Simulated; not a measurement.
# ErSi2, PBE: a self-consistent calculation at fixed positions

Program: an electronic-structure code (development build), plane waves with its own PAW datasets. The cell is a known structure type with other elements put in, at an estimated volume. It was generated, and needn't be a real material.

## Input

Lengths are in Å, energies in eV and positions fractional. Keys for the starting density, mixing and convergence are left out.

```yaml
crystal:
  lattice:
    - [3.74757, 0.0, 0.0]
    - [-1.873785, 3.245496, 0.0]
    - [0.0, 0.0, 4.047376]
  atoms:
    - { symbol: Er, position: [0.0, 0.0, 0.0] }
    - { symbol: Si, position: [0.3333, 0.6667, 0.5] }
    - { symbol: Si, position: [0.6666, 0.3333, 0.5] }
kpoints:
  mp_grid: { grid: [6, 6, 5], shift: [0.0, 0.0, 0.0] }
magnetization:
  spin_polarized: false
scf:
  occupations: { method: fermi_dirac }
  lower_state_search: "off"
hamiltonian:
  pseudopotentials: { kind: paw }
  xc: pbe
basis:
  ecutwfc: 420
```

## Result

- Free energy: -13358.8952 eV per cell, -4452.9651 eV per atom (its zero depends on the PAW datasets)
- Energy extrapolated to zero smearing: -13358.6698 eV per cell
- Valence electrons: 30
- k-points at the start of the run: 39
- Spin: not polarised

Electrons near each atom are the smooth valence density's integral over a sphere (radii in Å: Er 1.40, Si 1.40). The spheres may overlap, only waves up to 11 Å⁻¹ are summed, and the values aren't ionic charges.

| Atom | Electrons |
|---|---|
| Er 1 | 20.22 |
| Si 2 | 4.10 |
| Si 3 | 4.10 |

Long-wave Fourier components of the smooth valence density, as its integral over the cell times exp(-iG·r), in electrons:

| h k l | d, Å | Re | Im |
|---|---|---|---|
| 0 0 1 | 4.047 | 13.1 | 0.00 |
| 0 1 0 | 3.245 | 13.9 | 0.00 |
| 1 0 0 | 3.245 | 13.9 | 0.00 |
| 1 -1 0 | 3.245 | 13.9 | 0.00 |
| 0 1 1 | 2.532 | 13.4 | 0.00 |
| 0 1 -1 | 2.532 | 13.4 | 0.00 |
| 1 0 1 | 2.532 | 13.4 | 0.00 |
| 1 0 -1 | 2.532 | 13.4 | 0.00 |
| 1 -1 1 | 2.532 | 13.4 | 0.00 |
| 1 -1 -1 | 2.532 | 13.4 | 0.00 |
| 0 0 2 | 2.024 | 10.5 | 0.00 |
| 1 1 0 | 1.874 | 9.27 | 0.00 |
| 1 -2 0 | 1.874 | 9.27 | 0.00 |
| 2 -1 0 | 1.874 | 9.27 | 0.00 |

This state isn't known to be the ground state.
